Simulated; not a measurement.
# Si2Sc2Cl8, a composed functional: a self-consistent calculation at fixed positions

Program: an electronic-structure code (development build), plane waves with its own PAW datasets. The cell is a known structure type with other elements put in, at an estimated volume. It was generated, and needn't be a real material.

## Input

Lengths are in Å, energies in eV and positions fractional. Keys for the starting density, mixing and convergence are left out.

```yaml
crystal:
  lattice:
    - [-4.320394, 4.320394, 3.89903]
    - [4.320394, -4.320394, 3.89903]
    - [4.320394, 4.320394, -3.89903]
  atoms:
    - { symbol: Si, position: [0.375, 0.625, 0.75] }
    - { symbol: Si, position: [0.625, 0.375, 0.25] }
    - { symbol: Sc, position: [0.875, 0.125, 0.75] }
    - { symbol: Sc, position: [0.125, 0.875, 0.25] }
    - { symbol: Cl, position: [0.2627, 0.1964, 0.0663] }
    - { symbol: Cl, position: [0.1964, 0.6301, 0.9337] }
    - { symbol: Cl, position: [0.6301, 0.1964, 0.4337] }
    - { symbol: Cl, position: [0.1964, 0.2627, 0.5663] }
    - { symbol: Cl, position: [0.7373, 0.8036, 0.9337] }
    - { symbol: Cl, position: [0.8036, 0.7373, 0.4337] }
    - { symbol: Cl, position: [0.3699, 0.8036, 0.5663] }
    - { symbol: Cl, position: [0.8036, 0.3699, 0.0663] }
kpoints:
  mp_grid: { grid: [3, 3, 3], shift: [0.0, 0.0, 0.0] }
magnetization:
  spin_polarized: false
scf:
  occupations: { method: tetrahedron }
  lower_state_search: "off"
hamiltonian:
  pseudopotentials: { kind: paw }
  xc: { exchange: r2scan, correlation: pbe }
basis:
  ecutwfc: 500
```

## Result

- Free energy: -14235.7923 eV per cell, -1186.3160 eV per atom (its zero depends on the PAW datasets)
- Valence electrons: 86
- k-points at the start of the run: 6
- Spin: not polarised

Electrons near each atom are the smooth valence density's integral over a sphere (radii in Å: Si 1.40, Sc 1.40, Cl 1.28). The spheres may overlap, only waves up to 11 Å⁻¹ are summed, and the values aren't ionic charges.

| Atom | Electrons |
|---|---|
| Si 1 | 4.11 |
| Si 2 | 4.11 |
| Sc 3 | 9.34 |
| Sc 4 | 9.34 |
| Cl 5 | 6.38 |
| Cl 6 | 6.38 |
| Cl 7 | 6.38 |
| Cl 8 | 6.38 |
| Cl 9 | 6.38 |
| Cl 10 | 6.38 |
| Cl 11 | 6.38 |
| Cl 12 | 6.38 |

Long-wave Fourier components of the smooth valence density, as its integral over the cell times exp(-iG·r), in electrons:

| h k l | d, Å | Re | Im |
|---|---|---|---|
| 0 1 0 | 5.789 | 7.78 | 0.00 |
| 0 1 -1 | 5.789 | -7.78 | 0.00 |
| 1 0 0 | 5.789 | 7.78 | 0.00 |
| 1 0 -1 | 5.789 | 7.78 | 0.00 |
| 1 -1 1 | 4.320 | -26.3 | 0.00 |
| 1 -1 -1 | 4.320 | 26.3 | 0.00 |
| 2 -1 -1 | 3.462 | -2.23 | 0.00 |
| 0 1 1 | 3.462 | -2.23 | 0.00 |
| 0 1 -2 | 3.462 | 2.23 | 0.00 |
| 1 0 1 | 3.462 | 2.23 | 0.00 |
| 1 0 -2 | 3.462 | 2.23 | 0.00 |
| 1 -2 0 | 3.462 | 2.23 | 0.00 |
| 1 -2 1 | 3.462 | 2.23 | 0.00 |
| 2 -1 0 | 3.462 | 2.23 | 0.00 |

This state isn't known to be the ground state.
